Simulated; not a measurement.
# EuAg4In8, PBE: a self-consistent calculation at fixed positions

Program: an electronic-structure code (development build), plane waves with its own PAW datasets. The cell is strained, with displaced atoms. It was generated, and needn't be a real material.

## Input

Lengths are in Å, energies in eV and positions fractional. Keys for the starting density, mixing and convergence are left out.

```yaml
crystal:
  lattice:
    - [0.009808, -0.023591, 5.679549]
    - [4.885426, -4.934846, 2.868221]
    - [4.838699, 4.897927, -2.851514]
  atoms:
    - { symbol: Eu, position: [0.00402, 0.999529, 0.008333] }
    - { symbol: Ag, position: [0.491627, 0.995217, 0.494016] }
    - { symbol: Ag, position: [0.490873, 0.501553, 0.999958] }
    - { symbol: Ag, position: [0.016349, 0.005151, 0.495246] }
    - { symbol: Ag, position: [0.991206, 0.497462, 0.986378] }
    - { symbol: In, position: [0.996355, 0.339856, 0.350527] }
    - { symbol: In, position: [0.33661, 0.659296, 0.344642] }
    - { symbol: In, position: [0.004729, 0.650036, 0.652284] }
    - { symbol: In, position: [0.656828, 0.345777, 0.646013] }
    - { symbol: In, position: [0.497316, 0.790965, 0.791527] }
    - { symbol: In, position: [0.289736, 0.218225, 0.787336] }
    - { symbol: In, position: [0.492836, 0.210465, 0.204247] }
    - { symbol: In, position: [0.707967, 0.782531, 0.21171] }
kpoints:
  mp_grid: { grid: [4, 3, 3], shift: [0.5, 0.0, 0.0] }
magnetization:
  spin_polarized: false
scf:
  occupations: { method: fermi_dirac }
  lower_state_search: "off"
hamiltonian:
  pseudopotentials: { kind: paw }
  xc: pbe
basis:
  ecutwfc: 420
```

## Result

- Free energy: -83905.6348 eV per cell, -6454.2796 eV per atom (its zero depends on the PAW datasets)
- Energy extrapolated to zero smearing: -83905.1731 eV per cell
- Valence electrons: 197
- k-points at the start of the run: 18
- Spin: not polarised

Electrons near each atom are the smooth valence density's integral over a sphere (radii in Å: Eu 1.40, Ag 1.40, In 1.40). The spheres may overlap, only waves up to 11 Å⁻¹ are summed, and the values aren't ionic charges.

| Atom | Electrons |
|---|---|
| Eu 1 | 14.75 |
| Ag 2 | 18.20 |
| Ag 3 | 18.20 |
| Ag 4 | 18.22 |
| Ag 5 | 18.20 |
| In 6 | 11.52 |
| In 7 | 11.52 |
| In 8 | 11.50 |
| In 9 | 11.49 |
| In 10 | 11.58 |
| In 11 | 11.62 |
| In 12 | 11.58 |
| In 13 | 11.59 |

Long-wave Fourier components of the smooth valence density, as its integral over the cell times exp(-iG·r), in electrons:

| h k l | d, Å | Re | Im |
|---|---|---|---|
| 0 1 0 | 6.932 | -0.38 | -0.35 |
| 0 0 1 | 6.880 | -0.39 | -0.65 |
| 1 1 -1 | 4.933 | -2.75 | 5.57 |
| 1 1 0 | 4.911 | -3.36 | -4.64 |
| 0 1 -1 | 4.904 | -35.8 | 4.05 |
| 1 0 0 | 4.897 | -3.08 | -3.84 |
| 1 0 -1 | 4.897 | -4.39 | 0.90 |
| 0 1 1 | 4.862 | -34.7 | -3.21 |
| 1 2 -1 | 3.490 | 8.24 | 3.22 |
| 1 2 0 | 3.474 | 6.50 | -3.39 |
| 1 1 -2 | 3.471 | 5.67 | -0.08 |
| 0 2 0 | 3.466 | 22.9 | 0.19 |
| 1 -1 0 | 3.460 | 5.08 | -1.12 |
| 1 -1 -1 | 3.452 | 7.87 | 3.39 |

This state isn't known to be the ground state.
